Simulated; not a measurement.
# Se2Na2Cu2, PBE: a self-consistent calculation at fixed positions

Program: an electronic-structure code (development build), plane waves with its own PAW datasets. The cell is disordered. It was generated, and needn't be a real material.

## Input

Lengths are in Å, energies in eV and positions fractional. Keys for the starting density, mixing and convergence are left out.

```yaml
crystal:
  lattice:
    - [4.58981, 0.936791, 0.874072]
    - [-0.153891, 5.149322, -0.864631]
    - [-0.831472, -0.340348, 5.158494]
  atoms:
    - { symbol: Se, position: [0.945442, 0.622751, 0.133078] }
    - { symbol: Se, position: [0.419778, 0.665192, 0.436975] }
    - { symbol: Na, position: [0.47649, 0.433691, 0.875176] }
    - { symbol: Na, position: [0.59882, 0.112666, 0.302037] }
    - { symbol: Cu, position: [0.021658, 0.117946, 0.898317] }
    - { symbol: Cu, position: [0.974669, 0.477852, 0.576064] }
kpoints:
  mp_grid: { grid: [4, 4, 4], shift: [0.5, 0.5, 0.0] }
magnetization:
  spin_polarized: false
scf:
  occupations: { method: fermi_dirac }
  lower_state_search: "off"
hamiltonian:
  pseudopotentials: { kind: paw }
  xc: pbe
basis:
  ecutwfc: 420
```

## Result

- Free energy: -27160.8507 eV per cell, -4526.8085 eV per atom (its zero depends on the PAW datasets)
- Energy extrapolated to zero smearing: -27160.8049 eV per cell
- Valence electrons: 88
- k-points at the start of the run: 32
- Spin: not polarised

Electrons near each atom are the smooth valence density's integral over a sphere (radii in Å: Se 1.40, Na 1.40, Cu 1.40). The spheres may overlap, only waves up to 11 Å⁻¹ are summed, and the values aren't ionic charges.

| Atom | Electrons |
|---|---|
| Se 1 | 14.97 |
| Se 2 | 14.96 |
| Na 3 | 8.41 |
| Na 4 | 8.30 |
| Cu 5 | 18.14 |
| Cu 6 | 18.28 |

Long-wave Fourier components of the smooth valence density, as the integral over the cell of the density times exp(-iG·r), in electrons:

| h k l | d, Å | Re | Im |
|---|---|---|---|
| 0 0 1 | 5.099 | -1.96 | 0.71 |
| 0 1 0 | 5.041 | -22.5 | -0.66 |
| 1 0 0 | 4.716 | 20.4 | 1.75 |
| 0 1 -1 | 4.077 | 1.15 | -10.5 |
| 1 1 0 | 3.717 | -1.15 | -7.25 |
| 1 0 1 | 3.546 | 18.5 | 14.6 |
| 1 0 -1 | 3.385 | 7.19 | -10.3 |
| 0 1 1 | 3.237 | 30.2 | -11.8 |
| 1 -1 0 | 3.223 | -7.50 | 7.17 |
| 1 1 -1 | 3.210 | -4.80 | -4.98 |
| 1 -1 1 | 2.972 | 18.4 | 3.98 |
| 1 1 1 | 2.833 | 22.1 | 11.3 |
| 0 0 2 | 2.550 | 12.5 | 9.03 |
| 1 -1 -1 | 2.530 | 30.2 | -22.6 |

This state isn't known to be the ground state.
